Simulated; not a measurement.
# SiTe, r2SCAN: a self-consistent calculation at fixed positions

Program: an electronic-structure code (development build), plane waves with its own PAW datasets. The cell is a known structure type with other elements put in, then strained and with its atoms displaced. It was generated, and needn't be a real material.

## Input

Lengths are in Å, energies in eV and positions fractional. Keys for the starting density, mixing and convergence are left out.

```yaml
crystal:
  lattice:
    - [3.454958, -0.004052, -0.000316]
    - [-0.004052, 3.455635, 0.003902]
    - [-0.000316, 0.003902, 3.455791]
  atoms:
    - { symbol: Si, position: [0.905434, 0.028869, 0.986604] }
    - { symbol: Te, position: [0.542005, 0.468854, 0.429505] }
kpoints:
  mp_grid: { grid: [5, 5, 5], shift: [0.5, 0.0, 0.5] }
magnetization:
  spin_polarized: false
scf:
  occupations: { method: fermi_dirac }
  lower_state_search: "off"
hamiltonian:
  pseudopotentials: { kind: paw }
  xc: r2scan
basis:
  ecutwfc: 500
```

## Result

- Free energy: -7632.2818 eV per cell, -3816.1409 eV per atom (its zero depends on the PAW datasets)
- Energy extrapolated to zero smearing: -7632.2603 eV per cell
- Valence electrons: 20
- k-points at the start of the run: 63
- Spin: not polarised

Electrons near each atom are the smooth valence density's integral over a sphere (radii in Å: Si 1.40, Te 1.40). The spheres may overlap, only waves up to 11 Å⁻¹ are summed, and the values aren't ionic charges.

| Atom | Electrons |
|---|---|
| Si 1 | 3.18 |
| Te 2 | 14.23 |

Long-wave Fourier components of the smooth valence density, as its integral over the cell times exp(-iG·r), in electrons:

| h k l | d, Å | Re | Im |
|---|---|---|---|
| 0 0 1 | 3.456 | -8.01 | -4.37 |
| 0 1 0 | 3.456 | -8.85 | -2.31 |
| 1 0 0 | 3.455 | -8.92 | 3.57 |
| 0 1 1 | 2.446 | 6.58 | 4.53 |
| 1 -1 0 | 2.446 | 7.15 | -3.11 |
| 1 0 -1 | 2.443 | 6.15 | -4.75 |
| 1 0 1 | 2.443 | 7.86 | 1.64 |
| 0 1 -1 | 2.441 | 7.85 | -1.99 |
| 1 1 0 | 2.440 | 8.04 | -0.34 |
| 1 -1 -1 | 1.998 | -3.72 | 4.60 |
| 1 -1 1 | 1.995 | -5.94 | 0.08 |
| 1 1 1 | 1.995 | -5.52 | -2.18 |
| 1 1 -1 | 1.992 | -5.18 | 2.88 |
| 0 0 2 | 1.728 | 2.84 | 3.65 |

This state isn't known to be the ground state.
